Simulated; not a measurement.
# Ti2Pr4, PBE: a self-consistent calculation at fixed positions

Program: an electronic-structure code (development build), plane waves with its own PAW datasets. The cell is a known structure type with other elements put in, then strained and with its atoms displaced. It was generated, and needn't be a real material.

## Input

Lengths are in Å, energies in eV and positions fractional. Keys for the starting density, mixing and convergence are left out.

```yaml
crystal:
  lattice:
    - [2.846774, 4.952606, 0.01383]
    - [-2.690634, 4.862459, 0.207232]
    - [-0.251841, 0.166196, 7.495283]
  atoms:
    - { symbol: Ti, position: [0.344333, 0.308449, 0.293175], spin: 1.0 }
    - { symbol: Ti, position: [0.717411, 0.626294, 0.775576], spin: 1.0 }
    - { symbol: Pr, position: [0.004704, 0.014884, 0.019105], spin: 2.0 }
    - { symbol: Pr, position: [0.9825, 0.026252, 0.524827], spin: 2.0 }
    - { symbol: Pr, position: [0.304899, 0.346613, 0.766345], spin: 2.0 }
    - { symbol: Pr, position: [0.603014, 0.683455, 0.299404], spin: 2.0 }
kpoints:
  mp_grid: { grid: [4, 4, 3], shift: [0.0, 0.0, 0.5] }
magnetization:
  spin_polarized: true
scf:
  occupations: { method: fermi_dirac }
hamiltonian:
  pseudopotentials: { kind: paw }
  xc: pbe
basis:
  ecutwfc: 420
```

## Result

- Free energy: -32734.7972 eV per cell, -5455.7995 eV per atom (its zero depends on the PAW datasets)
- Energy extrapolated to zero smearing: -32734.3245 eV per cell
- Valence electrons: 76
- k-points at the start of the run: 26
- Spin: collinear
- Total spin moment of the cell: about 13.6 μB

Electrons near each atom are the smooth valence density's integral over a sphere (radii in Å: Ti 1.40, Pr 1.40). The spheres may overlap, only waves up to 11 Å⁻¹ are summed, and the values aren't ionic charges. The spin moments are the program's own, from other spheres that don't overlap.

| Atom | Electrons | Spin moment, μB |
|---|---|---|
| Ti 1 | 10.57 | 1.23 |
| Ti 2 | 10.59 | 1.07 |
| Pr 3 | 10.40 | 2.34 |
| Pr 4 | 10.43 | 2.33 |
| Pr 5 | 10.48 | 2.27 |
| Pr 6 | 10.49 | 2.32 |

Long-wave Fourier components of the smooth valence density, as its integral over the cell times exp(-iG·r), in electrons:

| h k l | d, Å | Re | Im |
|---|---|---|---|
| 0 0 1 | 7.476 | -3.41 | 1.14 |
| 1 1 0 | 4.902 | -0.15 | -3.24 |
| 1 0 0 | 4.886 | 0.46 | -0.88 |
| 0 1 0 | 4.744 | -1.19 | -3.64 |
| 1 1 1 | 4.189 | 1.01 | -3.27 |
| 1 0 -1 | 4.164 | 6.70 | -6.82 |
| 0 1 1 | 4.163 | -0.17 | -3.46 |
| 1 0 1 | 4.020 | -1.15 | 6.73 |
| 1 1 -1 | 4.015 | 0.08 | 1.85 |
| 0 1 -1 | 3.865 | 1.43 | 5.09 |
| 0 0 2 | 3.738 | -14.3 | 8.79 |
| 0 1 2 | 3.061 | 22.6 | -8.24 |
| 1 1 2 | 3.041 | 23.5 | -8.29 |
| 1 0 -2 | 3.025 | 21.1 | 9.93 |

A later search on this cell and these settings reached a state 2.5 meV per atom lower, so the state above isn't the ground state. An open f shell has many self-consistent states, and a run often ends in a higher one.
